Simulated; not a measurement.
# WOCl4, LDA +U with spin-orbit coupling: a self-consistent calculation at fixed positions

Program: an electronic-structure code (development build), plane waves with its own PAW datasets. The cell is strained, with displaced atoms. It was generated, and needn't be a real material.

## Input

Lengths are in Å, energies in eV and positions fractional. Keys for the starting density, mixing and convergence are left out.

```yaml
crystal:
  lattice:
    - [0.167925, -0.027439, 4.006162]
    - [4.398167, -4.106741, 2.210426]
    - [4.220931, 4.097431, -1.85398]
  atoms:
    - { symbol: W, position: [0.992005, 0.009515, 0.999975] }
    - { symbol: O, position: [0.551138, 0.997407, 0.997607] }
    - { symbol: Cl, position: [0.341089, 0.806657, 0.329816] }
    - { symbol: Cl, position: [0.146288, 0.667342, 0.811234] }
    - { symbol: Cl, position: [0.821806, 0.186272, 0.669648] }
    - { symbol: Cl, position: [0.996916, 0.330709, 0.188721] }
kpoints:
  mp_grid: { grid: [5, 3, 3], shift: [0.0, 0.0, 0.0] }
magnetization:
  noncollinear: true
  spin_orbit: true
scf:
  occupations: { method: fermi_dirac }
hamiltonian:
  pseudopotentials: { kind: paw_fr }
  xc: lda
  hubbard:
    projectors: all-electron-ortho-atomic
    sites: [{ species: W, l: d, u_eff: 6.13 }]
basis:
  ecutwfc: 420
```

## Result

- Free energy: -14881.7948 eV per cell, -2480.2991 eV per atom (its zero depends on the PAW datasets)
- Energy extrapolated to zero smearing: -14881.7947 eV per cell
- Valence electrons: 48
- k-points at the start of the run: 23
- Spin: spinor wavefunctions, with every site's spin moment under 0.01 μB

Electrons near each atom are the smooth valence density's integral over a sphere (radii in Å: W 1.40, O 0.95, Cl 1.28). The spheres may overlap, only waves up to 11 Å⁻¹ are summed, and the values aren't ionic charges.

| Atom | Electrons |
|---|---|
| W 1 | 12.87 |
| O 2 | 5.70 |
| Cl 3 | 6.22 |
| Cl 4 | 6.17 |
| Cl 5 | 6.26 |
| Cl 6 | 6.19 |

Eigenvalues of the Hubbard occupation matrices (spin and orbital together):

- W 1 5d: 0.34 0.34 0.37 0.37 0.38 0.38 0.43 0.43 0.50 0.50

Long-wave Fourier components of the smooth valence density, as the integral over the cell of the density times exp(-iG·r), in electrons:

| h k l | d, Å | Re | Im |
|---|---|---|---|
| 0 1 0 | 5.928 | 15.4 | -0.46 |
| 0 0 1 | 5.920 | 15.7 | 0.09 |
| 0 1 1 | 4.298 | 11.1 | -0.35 |
| 0 1 -1 | 4.088 | 10.8 | -0.70 |
| 1 1 0 | 3.744 | 10.8 | -2.18 |
| 1 1 -1 | 3.610 | 10.5 | -1.62 |
| 1 0 0 | 3.570 | 10.2 | -1.10 |
| 1 0 -1 | 3.513 | 9.73 | -1.38 |
| 0 2 0 | 2.964 | 2.76 | -0.98 |
| 0 0 2 | 2.960 | 2.70 | 0.14 |
| 1 2 0 | 2.873 | 1.77 | 1.04 |
| 1 1 1 | 2.852 | -7.33 | 6.15 |
| 1 2 -1 | 2.780 | -7.13 | 5.52 |
| 1 0 1 | 2.743 | 1.99 | 2.20 |

This state isn't known to be the ground state.
